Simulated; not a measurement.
# Fe4Cl4O4, PBE +U: a self-consistent calculation at fixed positions

Program: an electronic-structure code (development build), plane waves with its own PAW datasets. The cell matches entry 1010645 of the Crystallography Open Database, at 1.036 times its volume per atom.

## Input

Lengths are in Å, energies in eV and positions fractional. Keys for the starting density, mixing and convergence are left out.

```yaml
crystal:
  lattice:
    - [7.58848299, 0.0, 0.0]
    - [0.0, 7.74025265, 0.0]
    - [0.0, 0.0, 3.33893252]
  atoms:
    - { symbol: Fe, position: [0.0, 0.097, 0.5], spin: 4.0 }
    - { symbol: Fe, position: [0.5, 0.097, 0.5], spin: 4.0 }
    - { symbol: Fe, position: [0.25, 0.903, 0.0], spin: 4.0 }
    - { symbol: Fe, position: [0.75, 0.903, 0.0], spin: 4.0 }
    - { symbol: Cl, position: [0.0, 0.305, 0.0], spin: 0.0 }
    - { symbol: Cl, position: [0.5, 0.305, 0.0], spin: 0.0 }
    - { symbol: Cl, position: [0.25, 0.695, 0.5], spin: 0.0 }
    - { symbol: Cl, position: [0.75, 0.695, 0.5], spin: 0.0 }
    - { symbol: O, position: [0.0, 0.917, 0.0], spin: 0.0 }
    - { symbol: O, position: [0.5, 0.917, 0.0], spin: 0.0 }
    - { symbol: O, position: [0.25, 0.083, 0.5], spin: 0.0 }
    - { symbol: O, position: [0.75, 0.083, 0.5], spin: 0.0 }
kpoints:
  mp_grid: { grid: [3, 3, 5], shift: [0.5, 0.5, 0.5] }
magnetization:
  spin_polarized: true
scf:
  occupations: { method: gaussian, width: 0.0173 }
hamiltonian:
  pseudopotentials: { kind: paw }
  xc: pbe
  hubbard:
    projectors: all-electron-ortho-atomic
    sites: [{ species: Fe, l: d, u_eff: 4.34 }]
basis:
  ecutwfc: 420
```

## Result

- Free energy: -24503.3206 eV per cell, -2041.9434 eV per atom (its zero depends on the PAW datasets)
- Energy extrapolated to zero smearing: -24503.3206 eV per cell
- Valence electrons: 116
- k-points at the start of the run: 23 (the crystal's symmetry wasn't imposed)
- Spin: collinear
- Total spin moment of the cell: about 0.0 μB

Electrons near each atom are the smooth valence density's integral over a sphere (radii in Å: Fe 1.40, Cl 1.28, O 0.95). The spheres may overlap, only waves up to 11 Å⁻¹ are summed, and the values aren't ionic charges. The spin moments are the program's own, from other spheres that don't overlap.

| Atom | Electrons | Spin moment, μB |
|---|---|---|
| Fe 1 | 15.82 | -3.72 |
| Fe 2 | 15.82 | 3.72 |
| Fe 3 | 15.82 | -3.72 |
| Fe 4 | 15.82 | 3.72 |
| Cl 5 | 6.28 | -0.19 |
| Cl 6 | 6.28 | 0.19 |
| Cl 7 | 6.28 | -0.19 |
| Cl 8 | 6.28 | 0.19 |
| O 9 | 5.75 | -0.16 |
| O 10 | 5.75 | 0.16 |
| O 11 | 5.75 | -0.16 |
| O 12 | 5.75 | 0.16 |

Long-wave Fourier components of the smooth valence density, as its integral over the cell times exp(-iG·r), in electrons:

| h k l | d, Å | Re | Im |
|---|---|---|---|
| 0 1 0 | 7.740 | 60.1 | 0.00 |
| 0 2 0 | 3.870 | 13.0 | 0.00 |
| 2 1 0 | 3.407 | 0.00 | -32.9 |
| 2 -1 0 | 3.407 | 0.00 | 32.9 |
| 0 1 1 | 3.066 | 0.00 | 21.1 |
| 0 1 -1 | 3.066 | 0.00 | 21.1 |
| 2 2 0 | 2.709 | 0.00 | -17.8 |
| 2 -2 0 | 2.709 | 0.00 | 17.8 |
| 0 3 0 | 2.580 | -1.04 | 0.00 |
| 0 2 1 | 2.528 | 0.00 | 58.0 |
| 0 2 -1 | 2.528 | 0.00 | 58.0 |
| 2 0 1 | 2.507 | -13.9 | 0.00 |
| 2 0 -1 | 2.507 | -13.9 | 0.00 |
| 2 1 1 | 2.385 | -21.7 | 0.00 |

This state isn't known to be the ground state.
